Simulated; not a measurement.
# Ge4Au4Ca2, a composed functional: a self-consistent calculation at fixed positions

Program: an electronic-structure code (development build), plane waves with its own PAW datasets. The cell is a known structure type with other elements put in, at an estimated volume. It was generated, and needn't be a real material.

## Input

Lengths are in Å, energies in eV and positions fractional. Keys for the starting density, mixing and convergence are left out.

```yaml
crystal:
  lattice:
    - [3.946836, 0.0, 0.0]
    - [-1.973418, 3.418063, 0.0]
    - [0.0, 0.0, 16.865535]
  atoms:
    - { symbol: Ge, position: [0.33333, 0.66667, 0.17198] }
    - { symbol: Ge, position: [0.66667, 0.33333, 0.67198] }
    - { symbol: Ge, position: [0.33333, 0.66667, 0.32802] }
    - { symbol: Ge, position: [0.66667, 0.33333, 0.82802] }
    - { symbol: Au, position: [0.33333, 0.66667, 0.60362] }
    - { symbol: Au, position: [0.66667, 0.33333, 0.10362] }
    - { symbol: Au, position: [0.33333, 0.66667, 0.89638] }
    - { symbol: Au, position: [0.66667, 0.33333, 0.39638] }
    - { symbol: Ca, position: [0.0, 0.0, 0.0] }
    - { symbol: Ca, position: [0.0, 0.0, 0.5] }
kpoints:
  mp_grid: { grid: [5, 5, 1], shift: [0.0, 0.0, 0.0] }
magnetization:
  spin_polarized: false
scf:
  occupations: { method: fermi_dirac }
  lower_state_search: "off"
hamiltonian:
  pseudopotentials: { kind: paw }
  xc: { exchange: r2scan, correlation: pbe }
basis:
  ecutwfc: 500
```

## Result

- Free energy: -73499.1209 eV per cell, -7349.9121 eV per atom (its zero depends on the PAW datasets)
- Energy extrapolated to zero smearing: -73499.0390 eV per cell
- Valence electrons: 152
- k-points at the start of the run: 5
- Spin: not polarised

Electrons near each atom are the smooth valence density's integral over a sphere (radii in Å: Ge 1.40, Au 1.40, Ca 1.40). The spheres may overlap, only waves up to 11 Å⁻¹ are summed, and the values aren't ionic charges.

| Atom | Electrons |
|---|---|
| Ge 1 | 12.86 |
| Ge 2 | 12.86 |
| Ge 3 | 12.86 |
| Ge 4 | 12.86 |
| Au 5 | 18.07 |
| Au 6 | 18.07 |
| Au 7 | 18.07 |
| Au 8 | 18.07 |
| Ca 9 | 8.64 |
| Ca 10 | 8.64 |

Long-wave Fourier components of the smooth valence density, as its integral over the cell times exp(-iG·r), in electrons:

| h k l | d, Å | Re | Im |
|---|---|---|---|
| 0 0 2 | 8.433 | 7.59 | 0.00 |
| 0 0 4 | 4.216 | -53.5 | 0.00 |
| 0 1 0 | 3.418 | -34.2 | 0.00 |
| 1 0 0 | 3.418 | -34.2 | 0.00 |
| 1 -1 0 | 3.418 | -34.2 | 0.00 |
| 0 1 1 | 3.350 | 4.29 | 0.00 |
| 0 1 -1 | 3.350 | -4.29 | 0.00 |
| 1 0 1 | 3.350 | -4.29 | 0.00 |
| 1 0 -1 | 3.350 | 4.29 | 0.00 |
| 1 -1 1 | 3.350 | 4.29 | 0.00 |
| 1 -1 -1 | 3.350 | -4.29 | 0.00 |
| 0 1 2 | 3.168 | 16.1 | 0.00 |
| 0 1 -2 | 3.168 | 16.1 | 0.00 |
| 1 0 2 | 3.168 | 16.1 | 0.00 |

This state isn't known to be the ground state.
